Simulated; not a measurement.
# Si6Cr3, r2SCAN: a self-consistent calculation at fixed positions

Program: an electronic-structure code (development build), plane waves with its own PAW datasets. The cell is a crystal's, with a point defect. It was generated, and needn't be a real material.

## Input

Lengths are in Å, energies in eV and positions fractional. Keys for the starting density, mixing and convergence are left out.

```yaml
crystal:
  lattice:
    - [4.401807, -0.029948, -0.036052]
    - [-2.22684, 3.82864, 0.01785]
    - [-0.051823, -0.000292, 6.340227]
  atoms:
    - { symbol: Si, position: [0.440044, 0.482431, 0.16514] }
    - { symbol: Cr, position: [0.964788, 0.468402, 0.832296] }
    - { symbol: Cr, position: [0.525043, 0.016484, 0.525545] }
    - { symbol: Cr, position: [0.196579, 0.32422, 0.478303] }
    - { symbol: Si, position: [0.796031, 0.152178, 0.196137] }
    - { symbol: Si, position: [0.648324, 0.815545, 0.823229] }
    - { symbol: Si, position: [0.840315, 0.662593, 0.503236] }
    - { symbol: Si, position: [0.216833, 0.830411, 0.152658] }
    - { symbol: Si, position: [0.359938, 0.163456, 0.851182] }
kpoints:
  mp_grid: { grid: [5, 5, 3], shift: [0.0, 0.0, 0.5] }
magnetization:
  spin_polarized: false
scf:
  occupations: { method: fermi_dirac, width: 0.0524 }
  lower_state_search: "off"
hamiltonian:
  pseudopotentials: { kind: paw }
  xc: r2scan
basis:
  ecutwfc: 500
```

## Result

- Free energy: -13978.4503 eV per cell, -1553.1611 eV per atom (its zero depends on the PAW datasets)
- Energy extrapolated to zero smearing: -13978.4286 eV per cell
- Valence electrons: 66
- k-points at the start of the run: 38
- Spin: not polarised

Electrons near each atom are the smooth valence density's integral over a sphere (radii in Å: Si 1.40, Cr 1.40). The spheres may overlap, only waves up to 11 Å⁻¹ are summed, and the values aren't ionic charges.

| Atom | Electrons |
|---|---|
| Si 1 | 4.19 |
| Cr 2 | 14.02 |
| Cr 3 | 14.17 |
| Cr 4 | 14.09 |
| Si 5 | 4.07 |
| Si 6 | 3.99 |
| Si 7 | 3.88 |
| Si 8 | 4.12 |
| Si 9 | 4.11 |

Long-wave Fourier components of the smooth valence density, as its integral over the cell times exp(-iG·r), in electrons:

| h k l | d, Å | Re | Im |
|---|---|---|---|
| 0 0 1 | 6.340 | -14.5 | 8.65 |
| 1 -1 0 | 3.835 | -12.6 | 7.12 |
| 0 1 0 | 3.813 | -3.86 | -11.4 |
| 1 0 0 | 3.790 | 1.32 | -5.22 |
| 1 -1 -1 | 3.302 | -4.04 | 2.97 |
| 1 0 -1 | 3.273 | 13.4 | 1.39 |
| 0 1 -1 | 3.268 | -9.11 | 13.2 |
| 0 1 1 | 3.267 | -8.64 | 2.44 |
| 1 -1 1 | 3.261 | -0.44 | -16.5 |
| 1 0 1 | 3.233 | 5.38 | 12.5 |
| 0 0 2 | 3.170 | 11.8 | 7.04 |
| 1 -1 -2 | 2.460 | 3.18 | 7.51 |
| 1 0 -2 | 2.449 | -9.05 | -16.6 |
| 0 1 -2 | 2.438 | 4.33 | 3.50 |

This state isn't known to be the ground state.
